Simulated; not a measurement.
# ZnPd, r2SCAN: a self-consistent calculation at fixed positions

Program: an electronic-structure code (development build), plane waves with its own PAW datasets. The cell is a known structure type with other elements put in, then strained and with its atoms displaced. It was generated, and needn't be a real material.

## Input

Lengths are in Å, energies in eV and positions fractional. Keys for the starting density, mixing and convergence are left out.

```yaml
crystal:
  lattice:
    - [2.862479, 0.011462, -0.079489]
    - [0.011462, 2.747558, 0.004925]
    - [-0.095331, 0.005907, 3.220512]
  atoms:
    - { symbol: Zn, position: [0.993189, 0.995888, 0.033235] }
    - { symbol: Pd, position: [0.456893, 0.495702, 0.495513] }
kpoints:
  mp_grid: { grid: [6, 7, 6], shift: [0.5, 0.5, 0.5] }
magnetization:
  spin_polarized: false
scf:
  occupations: { method: fermi_dirac, width: 0.0289 }
  lower_state_search: "off"
hamiltonian:
  pseudopotentials: { kind: paw }
  xc: r2scan
basis:
  ecutwfc: 500
```

## Result

- Free energy: -10312.2705 eV per cell, -5156.1352 eV per atom (its zero depends on the PAW datasets)
- Energy extrapolated to zero smearing: -10312.2701 eV per cell
- Valence electrons: 30
- k-points at the start of the run: 126
- Spin: not polarised

Electrons near each atom are the smooth valence density's integral over a sphere (radii in Å: Zn 1.40, Pd 1.40). The spheres may overlap, only waves up to 11 Å⁻¹ are summed, and the values aren't ionic charges.

| Atom | Electrons |
|---|---|
| Zn 1 | 11.81 |
| Pd 2 | 17.70 |

Long-wave Fourier components of the smooth valence density, as its integral over the cell times exp(-iG·r), in electrons:

| h k l | d, Å | Re | Im |
|---|---|---|---|
| 0 0 1 | 3.217 | -3.73 | -2.19 |
| 1 0 0 | 2.859 | -2.60 | -2.67 |
| 0 1 0 | 2.748 | -2.79 | -0.08 |
| 1 0 -1 | 2.200 | 14.9 | 3.74 |
| 0 1 1 | 2.093 | 14.4 | -0.77 |
| 0 1 -1 | 2.085 | 14.3 | 1.52 |
| 1 0 1 | 2.079 | 14.0 | 1.21 |
| 1 1 0 | 1.989 | 13.4 | 2.59 |
| 1 -1 0 | 1.973 | 13.3 | 1.86 |
| 1 1 -1 | 1.721 | -0.13 | 0.01 |
| 1 -1 -1 | 1.714 | -0.11 | 0.03 |
| 1 1 1 | 1.665 | 0.29 | -2.47 |
| 1 -1 1 | 1.651 | 0.21 | -2.44 |
| 0 0 2 | 1.608 | 9.71 | -1.84 |

This state isn't known to be the ground state.
